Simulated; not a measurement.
# Ag2Cd4Au2TlBr, a composed functional: a self-consistent calculation at fixed positions

Program: an electronic-structure code (development build), plane waves with its own PAW datasets. The cell is a stack of two films. It was generated, and needn't be a real material.

## Input

Lengths are in Å, energies in eV and positions fractional. Keys for the starting density, mixing and convergence are left out.

```yaml
crystal:
  lattice:
    - [4.370275, -0.038774, -0.073812]
    - [0.054834, -6.06614, -0.09795]
    - [-0.148158, 0.139023, 8.647218]
  atoms:
    - { symbol: Ag, position: [0.074149, 0.087322, 0.151746] }
    - { symbol: Ag, position: [0.560294, 0.580089, 0.480135] }
    - { symbol: Cd, position: [0.576648, 0.329316, 0.161225] }
    - { symbol: Cd, position: [0.06873, 0.832011, 0.472461] }
    - { symbol: Cd, position: [0.574189, 0.829968, 0.159415] }
    - { symbol: Cd, position: [0.06613, 0.34431, 0.477525] }
    - { symbol: Au, position: [0.065576, 0.57528, 0.166395] }
    - { symbol: Au, position: [0.553892, 0.070801, 0.47843] }
    - { symbol: Tl, position: [0.524127, 0.61691, 0.802579] }
    - { symbol: Br, position: [0.033799, 0.126342, 0.807067] }
kpoints:
  mp_grid: { grid: [4, 3, 2], shift: [0.5, 0.5, 0.0] }
magnetization:
  spin_polarized: false
scf:
  occupations: { method: cold, width: 0.134 }
  lower_state_search: "off"
hamiltonian:
  pseudopotentials: { kind: paw }
  xc: { exchange: rpw86, correlation: lyp }
basis:
  ecutwfc: 420
```

## Result

- Free energy: -89218.3892 eV per cell, -8921.8389 eV per atom (its zero depends on the PAW datasets)
- Energy extrapolated to zero smearing: -89218.3895 eV per cell
- Valence electrons: 176
- k-points at the start of the run: 12
- Spin: not polarised

Electrons near each atom are the smooth valence density's integral over a sphere (radii in Å: Ag 1.40, Cd 1.40, Au 1.40, Tl 1.40, Br 1.40). The spheres may overlap, only waves up to 11 Å⁻¹ are summed, and the values aren't ionic charges.

| Atom | Electrons |
|---|---|
| Ag 1 | 18.18 |
| Ag 2 | 18.28 |
| Cd 3 | 18.96 |
| Cd 4 | 18.97 |
| Cd 5 | 18.93 |
| Cd 6 | 18.92 |
| Au 7 | 17.97 |
| Au 8 | 17.95 |
| Tl 9 | 11.16 |
| Br 10 | 6.01 |

Long-wave Fourier components of the smooth valence density, as its integral over the cell times exp(-iG·r), in electrons:

| h k l | d, Å | Re | Im |
|---|---|---|---|
| 0 0 1 | 8.640 | -27.2 | -55.4 |
| 0 1 0 | 6.063 | -5.27 | 3.60 |
| 0 1 -1 | 5.039 | 4.05 | 1.08 |
| 0 1 1 | 4.891 | -1.97 | -4.87 |
| 1 0 0 | 4.368 | -4.92 | -0.35 |
| 0 0 2 | 4.320 | 22.9 | -30.2 |
| 1 0 -1 | 3.952 | -3.75 | 7.38 |
| 1 0 1 | 3.846 | -2.60 | -0.15 |
| 1 1 0 | 3.573 | 5.11 | -11.9 |
| 0 1 -2 | 3.572 | 7.41 | 1.55 |
| 1 -1 0 | 3.516 | 9.43 | 6.91 |
| 0 1 2 | 3.467 | -0.93 | -3.72 |
| 1 1 -1 | 3.357 | -4.56 | -11.3 |
| 1 -1 -1 | 3.266 | 10.8 | -6.80 |

This state isn't known to be the ground state.
